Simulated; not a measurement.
# Mg2Se2O6, a composed functional: a self-consistent calculation at fixed positions

Program: an electronic-structure code (development build), plane waves with its own PAW datasets. The cell is a known structure type with other elements put in, at an estimated volume, with no exact symmetry. It was generated, and needn't be a real material.

## Input

Lengths are in Å, energies in eV and positions fractional. Keys for the starting density, mixing and convergence are left out.

```yaml
crystal:
  lattice:
    - [5.33535302, 0.02306628, -0.01173944]
    - [-2.6477007, 4.59074993, -0.01431442]
    - [-2.67369171, 1.49739542, 5.74609466]
  atoms:
    - { symbol: Mg, position: [0.988812, 0.006974, 0.987382] }
    - { symbol: Mg, position: [0.506263, 0.491923, 0.505812] }
    - { symbol: Se, position: [0.24065, 0.734928, 0.752875] }
    - { symbol: Se, position: [0.741764, 0.252484, 0.240273] }
    - { symbol: O, position: [0.512008, 0.759281, 0.734701] }
    - { symbol: O, position: [0.266382, 0.044199, 0.737765] }
    - { symbol: O, position: [0.969489, 0.470878, 0.755749] }
    - { symbol: O, position: [0.464293, 0.266292, 0.245327] }
    - { symbol: O, position: [0.743719, 0.969194, 0.264058] }
    - { symbol: O, position: [0.016603, 0.516501, 0.255519] }
kpoints:
  mp_grid: { grid: [4, 4, 3], shift: [0.0, 0.0, 0.5] }
magnetization:
  spin_polarized: false
scf:
  occupations: { method: fermi_dirac, width: 0.0119 }
  lower_state_search: "off"
hamiltonian:
  pseudopotentials: { kind: paw }
  xc: { exchange: { b88: 0.89, slater: 0.11 }, correlation: pbe }
basis:
  ecutwfc: 420
```

## Result

- Free energy: -18154.4472 eV per cell, -1815.4447 eV per atom (its zero depends on the PAW datasets)
- Energy extrapolated to zero smearing: -18154.4469 eV per cell
- Valence electrons: 88
- k-points at the start of the run: 26
- Spin: not polarised

Electrons near each atom are the smooth valence density's integral over a sphere (radii in Å: Mg 1.40, Se 1.40, O 0.95). The spheres may overlap, only waves up to 11 Å⁻¹ are summed, and the values aren't ionic charges.

| Atom | Electrons |
|---|---|
| Mg 1 | 8.58 |
| Mg 2 | 8.71 |
| Se 3 | 20.15 |
| Se 4 | 20.05 |
| O 5 | 6.16 |
| O 6 | 5.94 |
| O 7 | 6.18 |
| O 8 | 5.96 |
| O 9 | 6.12 |
| O 10 | 6.14 |

Long-wave Fourier components of the smooth valence density, as the integral over the cell of the density times exp(-iG·r), in electrons:

| h k l | d, Å | Re | Im |
|---|---|---|---|
| 0 0 1 | 5.747 | -0.06 | 1.00 |
| 1 0 0 | 4.465 | -0.84 | 0.55 |
| 0 1 0 | 4.456 | -1.93 | -1.69 |
| 1 -1 -1 | 4.443 | -0.15 | 1.51 |
| 1 0 -1 | 4.095 | -16.1 | -0.51 |
| 1 -1 0 | 4.058 | -16.1 | -0.02 |
| 0 1 1 | 4.045 | -16.4 | -0.99 |
| 0 1 -1 | 3.160 | 40.7 | -1.23 |
| 1 -1 -2 | 3.144 | 42.9 | -0.46 |
| 1 0 1 | 3.143 | 42.5 | 1.70 |
| 0 0 2 | 2.873 | -32.5 | -0.67 |
| 1 0 -2 | 2.777 | -0.04 | -2.32 |
| 1 -1 1 | 2.760 | -2.16 | 0.33 |
| 0 1 2 | 2.748 | -0.11 | 1.08 |

This state isn't known to be the ground state.
